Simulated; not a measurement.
# TiCs2Cl6, PBE with spin-orbit coupling: a self-consistent calculation at fixed positions

Program: an electronic-structure code (development build), plane waves with its own PAW datasets. The cell is strained, with displaced atoms. It was generated, and needn't be a real material.

## Input

Lengths are in Å, energies in eV and positions fractional. Keys for the starting density, mixing and convergence are left out.

```yaml
crystal:
  lattice:
    - [0.034575, 5.220186, 5.1493]
    - [5.196738, 0.050413, 5.133462]
    - [5.190363, 5.197974, 0.056788]
  atoms:
    - { symbol: Ti, position: [0.998783, 0.998746, 0.006479] }
    - { symbol: Cs, position: [0.255344, 0.241002, 0.248611] }
    - { symbol: Cs, position: [0.733613, 0.752115, 0.75805] }
    - { symbol: Cl, position: [0.755765, 0.221524, 0.239745] }
    - { symbol: Cl, position: [0.242091, 0.7642, 0.23258] }
    - { symbol: Cl, position: [0.236259, 0.766435, 0.776587] }
    - { symbol: Cl, position: [0.770982, 0.214862, 0.775082] }
    - { symbol: Cl, position: [0.236003, 0.233277, 0.766177] }
    - { symbol: Cl, position: [0.771931, 0.77971, 0.219988] }
kpoints:
  mp_grid: { grid: [3, 3, 3], shift: [0.5, 0.0, 0.0] }
magnetization:
  noncollinear: true
  spin_orbit: true
scf:
  occupations: { method: fermi_dirac }
hamiltonian:
  pseudopotentials: { kind: paw_fr }
  xc: pbe
basis:
  ecutwfc: 420
```

## Result

- Free energy: -20343.4352 eV per cell, -2260.3817 eV per atom (its zero depends on the PAW datasets)
- Energy extrapolated to zero smearing: -20343.4351 eV per cell
- Valence electrons: 72
- k-points at the start of the run: 14
- Spin: spinor wavefunctions, with every site's spin moment under 0.01 μB

Electrons near each atom are the smooth valence density's integral over a sphere (radii in Å: Ti 1.40, Cs 1.40, Cl 1.28). The spheres may overlap, only waves up to 11 Å⁻¹ are summed, and the values aren't ionic charges.

| Atom | Electrons |
|---|---|
| Ti 1 | 10.96 |
| Cs 2 | 6.69 |
| Cs 3 | 6.69 |
| Cl 4 | 6.22 |
| Cl 5 | 6.21 |
| Cl 6 | 6.22 |
| Cl 7 | 6.22 |
| Cl 8 | 6.21 |
| Cl 9 | 6.24 |

Long-wave Fourier components of the smooth valence density, as the integral over the cell of the density times exp(-iG·r), in electrons:

| h k l | d, Å | Re | Im |
|---|---|---|---|
| 1 1 1 | 6.010 | 14.7 | -0.27 |
| 1 0 0 | 5.957 | 12.3 | -0.07 |
| 0 1 0 | 5.932 | 15.8 | 0.20 |
| 0 0 1 | 5.922 | 15.1 | -0.41 |
| 1 0 1 | 5.183 | 9.23 | 0.14 |
| 0 1 1 | 5.176 | 9.35 | 0.32 |
| 1 1 0 | 5.112 | 9.33 | 1.17 |
| 1 1 2 | 3.672 | 8.22 | 0.32 |
| 2 1 1 | 3.666 | 7.83 | 1.54 |
| 1 -1 0 | 3.653 | 8.01 | 1.28 |
| 1 2 1 | 3.652 | 8.37 | 1.06 |
| 1 0 -1 | 3.623 | 7.93 | 0.63 |
| 0 1 -1 | 3.615 | 8.27 | 1.48 |
| 2 1 2 | 3.140 | 7.34 | -0.31 |

This state isn't known to be the ground state.
